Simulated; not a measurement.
# Sr2B4Ir4, r2SCAN: a self-consistent calculation at fixed positions

Program: an electronic-structure code (development build), plane waves with its own PAW datasets. The cell matches entry 7209434 of the Crystallography Open Database, at 0.975 times its volume per atom.

## Input

Lengths are in Å, energies in eV and positions fractional. Keys for the starting density, mixing and convergence are left out.

```yaml
crystal:
  lattice:
    - [0.0, 4.66177, 2.987716]
    - [0.0, -4.66177, 2.987716]
    - [5.315627, 0.0, -2.987716]
  atoms:
    - { symbol: Sr, position: [0.0, 0.0, 0.0] }
    - { symbol: Sr, position: [0.75, 0.25, 0.5] }
    - { symbol: B, position: [0.323, 0.677, 0.0] }
    - { symbol: B, position: [0.677, 0.323, 0.0] }
    - { symbol: B, position: [0.427, 0.573, 0.5] }
    - { symbol: B, position: [0.073, 0.927, 0.5] }
    - { symbol: Ir, position: [0.3698, 0.3698, 0.7396] }
    - { symbol: Ir, position: [0.6302, 0.6302, 0.2604] }
    - { symbol: Ir, position: [0.3802, 0.8802, 0.7604] }
    - { symbol: Ir, position: [0.1198, 0.6198, 0.2396] }
kpoints:
  mp_grid: { grid: [4, 4, 4], shift: [0.5, 0.5, 0.5] }
magnetization:
  spin_polarized: false
scf:
  occupations: { method: fermi_dirac }
  lower_state_search: "off"
hamiltonian:
  pseudopotentials: { kind: paw }
  xc: r2scan
basis:
  ecutwfc: 500
```

## Result

- Free energy: -55538.5348 eV per cell, -5553.8535 eV per atom (its zero depends on the PAW datasets)
- Energy extrapolated to zero smearing: -55538.4972 eV per cell
- Valence electrons: 100
- k-points at the start of the run: 15
- Spin: not polarised

Electrons near each atom are the smooth valence density's integral over a sphere (radii in Å: Sr 1.40, B 1.15, Ir 1.40). The spheres may overlap, only waves up to 11 Å⁻¹ are summed, and the values aren't ionic charges.

| Atom | Electrons |
|---|---|
| Sr 1 | 8.15 |
| Sr 2 | 8.15 |
| B 3 | 3.22 |
| B 4 | 3.22 |
| B 5 | 3.22 |
| B 6 | 3.22 |
| Ir 7 | 16.50 |
| Ir 8 | 16.50 |
| Ir 9 | 16.50 |
| Ir 10 | 16.50 |

Long-wave Fourier components of the smooth valence density, as its integral over the cell times exp(-iG·r), in electrons:

| h k l | d, Å | Re | Im |
|---|---|---|---|
| 0 1 0 | 4.547 | -13.3 | 13.3 |
| 0 1 -1 | 4.547 | -13.3 | -13.3 |
| 1 0 0 | 4.547 | -13.3 | -13.3 |
| 1 0 -1 | 4.547 | -13.3 | 13.3 |
| 1 -1 1 | 3.505 | 3.63 | 0.00 |
| 1 -1 -1 | 3.505 | 3.63 | 0.00 |
| 0 1 1 | 2.897 | 18.2 | 18.2 |
| 0 1 -2 | 2.897 | 18.2 | -18.2 |
| 1 0 1 | 2.897 | 18.2 | -18.2 |
| 1 0 -2 | 2.897 | 18.2 | 18.2 |
| 1 -2 0 | 2.669 | -5.89 | 5.89 |
| 1 -2 1 | 2.669 | -5.89 | -5.89 |
| 2 -1 0 | 2.669 | -5.89 | 5.89 |
| 2 -1 -1 | 2.669 | -5.89 | -5.89 |

This state isn't known to be the ground state.
